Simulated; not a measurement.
# VF6K2Mg, r2SCAN: a self-consistent calculation at fixed positions

Program: an electronic-structure code (development build), plane waves with its own PAW datasets. The cell is a stack of two films. It was generated, and needn't be a real material.

## Input

Lengths are in Å, energies in eV and positions fractional. Keys for the starting density, mixing and convergence are left out.

```yaml
crystal:
  lattice:
    - [3.980788, 0.02673, 0.014786]
    - [0.02673, 3.902964, -0.050234]
    - [0.032928, -0.111872, 8.808992]
  atoms:
    - { symbol: V, position: [0.864833, 0.839873, 0.101216] }
    - { symbol: F, position: [0.873451, 0.334996, 0.117197] }
    - { symbol: F, position: [0.873726, 0.798386, 0.351339] }
    - { symbol: F, position: [0.383055, 0.83006, 0.12339] }
    - { symbol: K, position: [0.370594, 0.338444, 0.365788] }
    - { symbol: K, position: [0.709917, 0.39367, 0.825332] }
    - { symbol: Mg, position: [0.223607, 0.863239, 0.612497] }
    - { symbol: F, position: [0.235094, 0.884694, 0.829261] }
    - { symbol: F, position: [0.715103, 0.877993, 0.620424] }
    - { symbol: F, position: [0.196703, 0.363513, 0.620702] }
kpoints:
  mp_grid: { grid: [5, 5, 2], shift: [0.0, 0.5, 0.0] }
magnetization:
  spin_polarized: true
scf:
  occupations: { method: cold, width: 0.0757 }
hamiltonian:
  pseudopotentials: { kind: paw }
  xc: r2scan
basis:
  ecutwfc: 500
```

## Result

- Free energy: -12799.8368 eV per cell, -1279.9837 eV per atom (its zero depends on the PAW datasets)
- Energy extrapolated to zero smearing: -12799.8368 eV per cell
- Valence electrons: 83
- k-points at the start of the run: 26
- Spin: collinear
- Total spin moment of the cell: about 3.0 μB

Electrons near each atom are the smooth valence density's integral over a sphere (radii in Å: V 1.40, F 0.96, K 1.40, Mg 1.40). The spheres may overlap, only waves up to 11 Å⁻¹ are summed, and the values aren't ionic charges. The spin moments are the program's own, from other spheres that don't overlap.

| Atom | Electrons | Spin moment, μB |
|---|---|---|
| V 1 | 12.47 | 2.10 |
| F 2 | 6.81 | 0.04 |
| F 3 | 6.72 | 0.00 |
| F 4 | 6.79 | 0.04 |
| K 5 | 7.89 | 0.00 |
| K 6 | 7.89 | 0.01 |
| Mg 7 | 9.87 | 0.00 |
| F 8 | 6.76 | 0.00 |
| F 9 | 6.79 | 0.00 |
| F 10 | 6.81 | 0.00 |

Long-wave Fourier components of the smooth valence density, as its integral over the cell times exp(-iG·r), in electrons:

| h k l | d, Å | Re | Im |
|---|---|---|---|
| 0 0 1 | 8.807 | 0.17 | 0.59 |
| 0 0 2 | 4.403 | -4.35 | -19.9 |
| 1 0 0 | 3.980 | 7.27 | -0.14 |
| 0 1 0 | 3.902 | 8.89 | 14.7 |
| 1 0 1 | 3.638 | 12.7 | 8.06 |
| 1 0 -1 | 3.617 | -6.34 | 14.7 |
| 0 1 -1 | 3.602 | -1.23 | 1.03 |
| 0 1 1 | 3.534 | 2.80 | 3.60 |
| 1 0 2 | 2.964 | 1.83 | -6.40 |
| 0 1 -2 | 2.958 | -8.74 | 11.0 |
| 1 0 -2 | 2.942 | 1.76 | 7.60 |
| 0 0 3 | 2.936 | -0.06 | -7.72 |
| 0 1 2 | 2.884 | 11.7 | -8.41 |
| 1 1 0 | 2.806 | 0.68 | 1.46 |

This state isn't known to be the ground state.
